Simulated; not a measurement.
# GaMn3CMoRuRb2, a composed functional +U: a self-consistent calculation at fixed positions

Program: an electronic-structure code (development build), plane waves with its own PAW datasets. The cell is a stack of two films. It was generated, and needn't be a real material.

## Input

Lengths are in Å, energies in eV and positions fractional. Keys for the starting density, mixing and convergence are left out.

```yaml
crystal:
  lattice:
    - [3.888047, 0.007622, -0.100417]
    - [0.007622, 3.994087, -0.047729]
    - [-0.327183, -0.155513, 12.734766]
  atoms:
    - { symbol: Ga, position: [0.676252, 0.65493, 0.247548], spin: 0.0 }
    - { symbol: Mn, position: [0.164662, 0.175983, 0.241774], spin: 4.5 }
    - { symbol: Mn, position: [0.677972, 0.15016, 0.081606], spin: 4.5 }
    - { symbol: Mn, position: [0.17772, 0.656722, 0.071242], spin: 4.5 }
    - { symbol: C, position: [0.157077, 0.161376, 0.079602], spin: 0.0 }
    - { symbol: Mo, position: [0.894666, 0.423015, 0.888037], spin: 2.0 }
    - { symbol: Ru, position: [0.892868, 0.431497, 0.580415], spin: 2.0 }
    - { symbol: Rb, position: [0.399948, 0.935971, 0.709958], spin: 0.0 }
    - { symbol: Rb, position: [0.399295, 0.920466, 0.438823], spin: 0.0 }
kpoints:
  mp_grid: { grid: [5, 5, 2], shift: [0.0, 0.0, 0.5] }
magnetization:
  spin_polarized: true
scf:
  occupations: { method: methfessel_paxton, width: 0.0417 }
hamiltonian:
  pseudopotentials: { kind: paw }
  xc: { exchange: r2scan, correlation: pbe }
  hubbard:
    projectors: all-electron-ortho-atomic
    sites:
      - { species: Mn, l: d, u_eff: 2.84 }
      - { species: Ru, l: d, u_eff: 3.25 }
basis:
  ecutwfc: 500
```

## Result

- Free energy: -33150.8360 eV per cell, -3683.4262 eV per atom (its zero depends on the PAW datasets)
- Energy extrapolated to zero smearing: -33150.8361 eV per cell
- Valence electrons: 110
- k-points at the start of the run: 25
- Spin: collinear
- Total spin moment of the cell: about 9.6 μB

Electrons near each atom are the smooth valence density's integral over a sphere (radii in Å: Ga 1.40, Mn 1.40, C 1.06, Mo 1.40, Ru 1.40, Rb 1.40). The spheres may overlap, only waves up to 11 Å⁻¹ are summed, and the values aren't ionic charges. The spin moments are the program's own, from other spheres that don't overlap.

| Atom | Electrons | Spin moment, μB |
|---|---|---|
| Ga 1 | 12.07 | -0.26 |
| Mn 2 | 14.17 | 3.78 |
| Mn 3 | 14.72 | 3.39 |
| Mn 4 | 14.55 | 3.59 |
| C 5 | 4.13 | -0.34 |
| Mo 6 | 12.25 | -3.21 |
| Ru 7 | 14.87 | 2.00 |
| Rb 8 | 7.54 | -0.01 |
| Rb 9 | 7.57 | 0.03 |

Long-wave Fourier components of the smooth valence density, as its integral over the cell times exp(-iG·r), in electrons:

| h k l | d, Å | Re | Im |
|---|---|---|---|
| 0 0 1 | 12.719 | 17.0 | -21.4 |
| 0 0 2 | 6.360 | 0.57 | -25.7 |
| 0 0 3 | 4.240 | -3.08 | 7.08 |
| 0 1 0 | 3.993 | -8.15 | -8.99 |
| 1 0 0 | 3.884 | 11.1 | 3.55 |
| 0 1 -1 | 3.836 | -1.49 | 4.25 |
| 0 1 1 | 3.784 | -0.39 | -12.4 |
| 1 0 -1 | 3.769 | 11.4 | -5.89 |
| 1 0 1 | 3.663 | -2.23 | 3.50 |
| 0 1 -2 | 3.419 | -2.58 | -0.62 |
| 1 0 -2 | 3.393 | 7.22 | 5.94 |
| 0 1 2 | 3.346 | -10.2 | -2.24 |
| 1 0 2 | 3.241 | 5.27 | 0.55 |
| 0 0 4 | 3.180 | 1.89 | -17.9 |

This state isn't known to be the ground state.
